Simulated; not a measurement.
# DyAg3, a composed functional: a self-consistent calculation at fixed positions

Program: an electronic-structure code (development build), plane waves with its own PAW datasets. The system is an isolated atom, molecule or cluster in a periodic box.

## Input

Lengths are in Å, energies in eV and positions fractional. Keys for the starting density, mixing and convergence are left out.

```yaml
crystal:
  lattice:
    - [17.530273, 0.0, 0.0]
    - [0.0, 17.530273, 0.0]
    - [0.0, 0.0, 17.530273]
  atoms:
    - { symbol: Dy, position: [0.5, 0.5, 0.5], spin: 5 }
    - { symbol: Ag, position: [0.466703101, 0.3863274, 0.616411247] }
    - { symbol: Ag, position: [0.466742482, 0.6136726, 0.616411247] }
    - { symbol: Ag, position: [0.663629352, 0.5, 0.5] }
kpoints:
  mp_grid: { grid: [1, 1, 1], shift: [0.0, 0.0, 0.0] }
magnetization:
  spin_polarized: true
scf:
  occupations: { method: fermi_dirac }
hamiltonian:
  pseudopotentials: { kind: paw }
  xc: { exchange: { rpbe: 0.5, b88: 0.5 }, correlation: pbe }
basis:
  ecutwfc: 420
```

## Result

- Free energy: -33432.7969 eV per cell, -8358.1992 eV per atom (its zero depends on the PAW datasets)
- Energy extrapolated to zero smearing: -33432.6677 eV per cell
- Valence electrons: 77
- k-points at the start of the run: 1
- Spin: collinear
- Total spin moment of the cell: about 4.7 μB

Electrons near each atom are the smooth valence density's integral over a sphere (radii in Å: Dy 1.40, Ag 1.40). The spheres may overlap, only waves up to 11 Å⁻¹ are summed, and the values aren't ionic charges. The spin moments are the program's own, from other spheres that don't overlap.

| Atom | Electrons | Spin moment, μB |
|---|---|---|
| Dy 1 | 17.74 | 4.44 |
| Ag 2 | 17.92 | 0.04 |
| Ag 3 | 17.92 | 0.03 |
| Ag 4 | 17.95 | 0.00 |

Long-wave Fourier components of the smooth valence density, as its integral over the cell times exp(-iG·r), in electrons:

| h k l | d, Å | Re | Im |
|---|---|---|---|
| 0 0 1 | 17.530 | -66.3 | 25.3 |
| 0 1 0 | 17.530 | -66.6 | 0.00 |
| 1 0 0 | 17.530 | -65.9 | 8.41 |
| 0 1 1 | 12.396 | 58.5 | -18.9 |
| 0 1 -1 | 12.396 | 58.5 | 18.9 |
| 1 0 1 | 12.396 | 60.9 | -34.6 |
| 1 0 -1 | 12.396 | 50.5 | 14.1 |
| 1 1 0 | 12.396 | 56.1 | -10.2 |
| 1 -1 0 | 12.396 | 56.1 | -10.2 |
| 1 1 1 | 10.121 | -52.2 | 29.7 |
| 1 1 -1 | 10.121 | -44.4 | -6.73 |
| 1 -1 1 | 10.121 | -52.2 | 29.7 |
| 1 -1 -1 | 10.121 | -44.4 | -6.73 |
| 0 0 2 | 8.765 | 40.5 | -36.2 |

This state isn't known to be the ground state.
